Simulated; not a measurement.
# Eu2As2Mn2F2, PBE +U: a self-consistent calculation at fixed positions

Program: an electronic-structure code (development build), plane waves with its own PAW datasets. The cell is strained, with displaced atoms. It was generated, and needn't be a real material.

## Input

Lengths are in Å, energies in eV and positions fractional. Keys for the starting density, mixing and convergence are left out.

```yaml
crystal:
  lattice:
    - [4.009048, -0.024387, 0.023279]
    - [-0.024387, 4.061632, -0.023361]
    - [0.051298, -0.051479, 8.921343]
  atoms:
    - { symbol: Eu, position: [0.496809, 0.027145, 0.346873] }
    - { symbol: Eu, position: [0.973765, 0.526073, 0.650066] }
    - { symbol: As, position: [0.035538, 0.517474, 0.154134] }
    - { symbol: As, position: [0.43824, 0.994383, 0.84288] }
    - { symbol: Mn, position: [0.99568, 0.037032, 0.995435] }
    - { symbol: Mn, position: [0.461515, 0.473406, 0.987396] }
    - { symbol: F, position: [0.491117, 0.489809, 0.489085] }
    - { symbol: F, position: [0.968292, 0.01612, 0.465726] }
kpoints:
  mp_grid: { grid: [5, 5, 2], shift: [0.0, 0.5, 0.5] }
magnetization:
  spin_polarized: true
scf:
  occupations: { method: fermi_dirac, width: 0.1078 }
hamiltonian:
  pseudopotentials: { kind: paw }
  xc: pbe
  hubbard:
    projectors: atomic
    sites:
      - { species: Eu, l: f, u_eff: 6.84 }
      - { species: Mn, l: d, u_eff: 5.67 }
basis:
  ecutwfc: 420
```

## Result

- Free energy: -36661.3844 eV per cell, -4582.6730 eV per atom (its zero depends on the PAW datasets)
- Energy extrapolated to zero smearing: -36661.3835 eV per cell
- Valence electrons: 108
- k-points at the start of the run: 25
- Spin: collinear
- Total spin moment of the cell: about 0.0 μB

Electrons near each atom are the smooth valence density's integral over a sphere (radii in Å: Eu 1.40, As 1.40, Mn 1.40, F 0.96). The spheres may overlap, only waves up to 11 Å⁻¹ are summed, and the values aren't ionic charges. The spin moments are the program's own, from other spheres that don't overlap.

| Atom | Electrons | Spin moment, μB |
|---|---|---|
| Eu 1 | 15.01 | 6.57 |
| Eu 2 | 14.85 | -6.73 |
| As 3 | 14.47 | -0.01 |
| As 4 | 14.59 | 0.02 |
| Mn 5 | 14.54 | 3.85 |
| Mn 6 | 14.57 | -3.84 |
| F 7 | 6.75 | 0.01 |
| F 8 | 6.76 | 0.00 |

Long-wave Fourier components of the smooth valence density, as its integral over the cell times exp(-iG·r), in electrons:

| h k l | d, Å | Re | Im |
|---|---|---|---|
| 0 0 1 | 8.921 | 12.8 | -0.47 |
| 0 0 2 | 4.460 | 18.8 | 5.88 |
| 0 1 0 | 4.061 | -0.10 | -4.15 |
| 1 0 0 | 4.009 | 0.63 | -7.11 |
| 0 1 -1 | 3.712 | 2.38 | -1.72 |
| 0 1 1 | 3.680 | -2.32 | -3.58 |
| 1 0 1 | 3.672 | 1.28 | -9.01 |
| 1 0 -1 | 3.641 | 0.76 | -7.09 |
| 0 1 -2 | 3.020 | -5.78 | -43.2 |
| 1 0 2 | 2.999 | 3.56 | -35.4 |
| 0 1 2 | 2.986 | 3.22 | 32.0 |
| 0 0 3 | 2.974 | 9.61 | -1.15 |
| 1 0 -2 | 2.965 | -2.65 | 35.8 |
| 1 -1 0 | 2.870 | -6.99 | -2.26 |

This state isn't known to be the ground state.
